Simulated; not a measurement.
# Ba2Ru2In8, PBE: a self-consistent calculation at fixed positions

Program: an electronic-structure code (development build), plane waves with its own PAW datasets. The cell is a known structure type with other elements put in, then strained and with its atoms displaced. It was generated, and needn't be a real material.

## Input

Lengths are in Å, energies in eV and positions fractional. Keys for the starting density, mixing and convergence are left out.

```yaml
crystal:
  lattice:
    - [8.522141, 0.066945, 0.019267]
    - [0.034052, 4.407797, 0.043337]
    - [0.017627, 0.077948, 7.629317]
  atoms:
    - { symbol: Ba, position: [0.233721, 0.986988, 0.594449] }
    - { symbol: Ba, position: [0.748051, 0.989478, 0.397947] }
    - { symbol: Ru, position: [0.225755, 0.016435, 0.195263] }
    - { symbol: Ru, position: [0.75446, 0.962819, 0.812207] }
    - { symbol: In, position: [0.071268, 0.466176, 0.309577] }
    - { symbol: In, position: [0.400415, 0.509181, 0.286467] }
    - { symbol: In, position: [0.578771, 0.53574, 0.700211] }
    - { symbol: In, position: [0.948314, 0.485596, 0.699965] }
    - { symbol: In, position: [0.256838, 0.492548, 0.947911] }
    - { symbol: In, position: [0.770764, 0.495328, 0.060679] }
    - { symbol: In, position: [0.982621, 0.047882, 0.000351] }
    - { symbol: In, position: [0.497049, 0.023927, 0.994378] }
kpoints:
  mp_grid: { grid: [2, 4, 3], shift: [0.0, 0.5, 0.5] }
magnetization:
  spin_polarized: false
scf:
  occupations: { method: fermi_dirac }
  lower_state_search: "off"
hamiltonian:
  pseudopotentials: { kind: paw }
  xc: pbe
basis:
  ecutwfc: 420
```

## Result

- Free energy: -68440.3224 eV per cell, -5703.3602 eV per atom (its zero depends on the PAW datasets)
- Energy extrapolated to zero smearing: -68440.2161 eV per cell
- Valence electrons: 156
- k-points at the start of the run: 12
- Spin: not polarised

Electrons near each atom are the smooth valence density's integral over a sphere (radii in Å: Ba 1.40, Ru 1.40, In 1.40). The spheres may overlap, only waves up to 11 Å⁻¹ are summed, and the values aren't ionic charges.

| Atom | Electrons |
|---|---|
| Ba 1 | 7.47 |
| Ba 2 | 7.44 |
| Ru 3 | 15.32 |
| Ru 4 | 15.31 |
| In 5 | 11.66 |
| In 6 | 11.58 |
| In 7 | 11.53 |
| In 8 | 11.55 |
| In 9 | 11.56 |
| In 10 | 11.59 |
| In 11 | 11.79 |
| In 12 | 11.57 |

Long-wave Fourier components of the smooth valence density, as its integral over the cell times exp(-iG·r), in electrons:

| h k l | d, Å | Re | Im |
|---|---|---|---|
| 1 0 0 | 8.521 | 6.37 | -1.49 |
| 0 0 1 | 7.628 | 28.5 | -0.79 |
| 1 0 1 | 5.696 | -29.5 | -0.03 |
| 1 0 -1 | 5.671 | 28.1 | 4.14 |
| 0 1 0 | 4.407 | -2.97 | -2.83 |
| 2 0 0 | 4.261 | -13.2 | 0.82 |
| 1 1 0 | 3.939 | -5.07 | -3.37 |
| 1 -1 0 | 3.890 | 5.02 | 8.99 |
| 0 1 1 | 3.849 | 5.67 | -4.27 |
| 0 0 2 | 3.814 | -11.8 | 0.37 |
| 0 1 -1 | 3.783 | 17.7 | -4.60 |
| 2 0 1 | 3.727 | -4.68 | 10.4 |
| 2 0 -1 | 3.713 | -6.59 | 2.27 |
| 1 1 1 | 3.529 | -6.58 | -1.38 |

This state isn't known to be the ground state.
